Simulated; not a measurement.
# Ba2BiYO6, a composed functional: a self-consistent calculation at fixed positions

Program: an electronic-structure code (development build), plane waves with its own PAW datasets. The cell is strained, with displaced atoms. It was generated, and needn't be a real material.

## Input

Lengths are in Å, energies in eV and positions fractional. Keys for the starting density, mixing and convergence are left out.

```yaml
crystal:
  lattice:
    - [-0.126024, 4.196666, 4.328763]
    - [4.362913, -0.15617, 4.358908]
    - [4.230224, 4.094122, -0.023481]
  atoms:
    - { symbol: Ba, position: [0.259262, 0.257159, 0.240872] }
    - { symbol: Ba, position: [0.755829, 0.746266, 0.744145] }
    - { symbol: Bi, position: [0.014479, 0.999262, 0.9888] }
    - { symbol: "Y", position: [0.494613, 0.478188, 0.52493] }
    - { symbol: O, position: [0.759701, 0.235927, 0.259437] }
    - { symbol: O, position: [0.271109, 0.747448, 0.232397] }
    - { symbol: O, position: [0.239078, 0.770401, 0.747336] }
    - { symbol: O, position: [0.74857, 0.239198, 0.747866] }
    - { symbol: O, position: [0.23934, 0.257053, 0.754013] }
    - { symbol: O, position: [0.739854, 0.761831, 0.241589] }
kpoints:
  mp_grid: { grid: [4, 4, 4], shift: [0.0, 0.0, 0.0] }
magnetization:
  spin_polarized: false
scf:
  occupations: { method: fermi_dirac }
  lower_state_search: "off"
hamiltonian:
  pseudopotentials: { kind: paw }
  xc: { exchange: { slater: 0.42, rpbe: 0.58 }, correlation: pbesol }
basis:
  ecutwfc: 420
```

## Result

- Free energy: -31160.5033 eV per cell, -3116.0503 eV per atom (its zero depends on the PAW datasets)
- Energy extrapolated to zero smearing: -31160.5032 eV per cell
- Valence electrons: 82
- k-points at the start of the run: 36
- Spin: not polarised

Electrons near each atom are the smooth valence density's integral over a sphere (radii in Å: Ba 1.40, Bi 1.40, Y 1.40, O 0.95). The spheres may overlap, only waves up to 11 Å⁻¹ are summed, and the values aren't ionic charges.

| Atom | Electrons |
|---|---|
| Ba 1 | 7.33 |
| Ba 2 | 7.33 |
| Bi 3 | 13.09 |
| Y 4 | 9.41 |
| O 5 | 5.60 |
| O 6 | 5.64 |
| O 7 | 5.66 |
| O 8 | 5.68 |
| O 9 | 5.69 |
| O 10 | 5.58 |

Long-wave Fourier components of the smooth valence density, as the integral over the cell of the density times exp(-iG·r), in electrons:

| h k l | d, Å | Re | Im |
|---|---|---|---|
| 0 1 0 | 5.102 | 4.63 | -1.01 |
| 1 0 0 | 5.054 | 3.08 | -1.17 |
| 0 0 1 | 4.894 | 4.02 | 1.97 |
| 1 1 1 | 4.858 | 2.97 | -0.31 |
| 1 1 0 | 4.355 | 17.0 | 0.57 |
| 0 1 1 | 4.354 | 17.1 | 1.29 |
| 1 0 1 | 4.218 | 16.9 | -0.43 |
| 1 -1 0 | 3.125 | 11.7 | 0.29 |
| 1 2 1 | 3.080 | 11.3 | 2.26 |
| 1 0 -1 | 3.078 | 11.0 | -2.74 |
| 0 1 -1 | 3.049 | 10.8 | 1.53 |
| 2 1 1 | 3.011 | 10.9 | -1.88 |
| 1 1 2 | 2.942 | 10.4 | -0.22 |
| 0 2 1 | 2.667 | 1.02 | 0.04 |

This state isn't known to be the ground state.
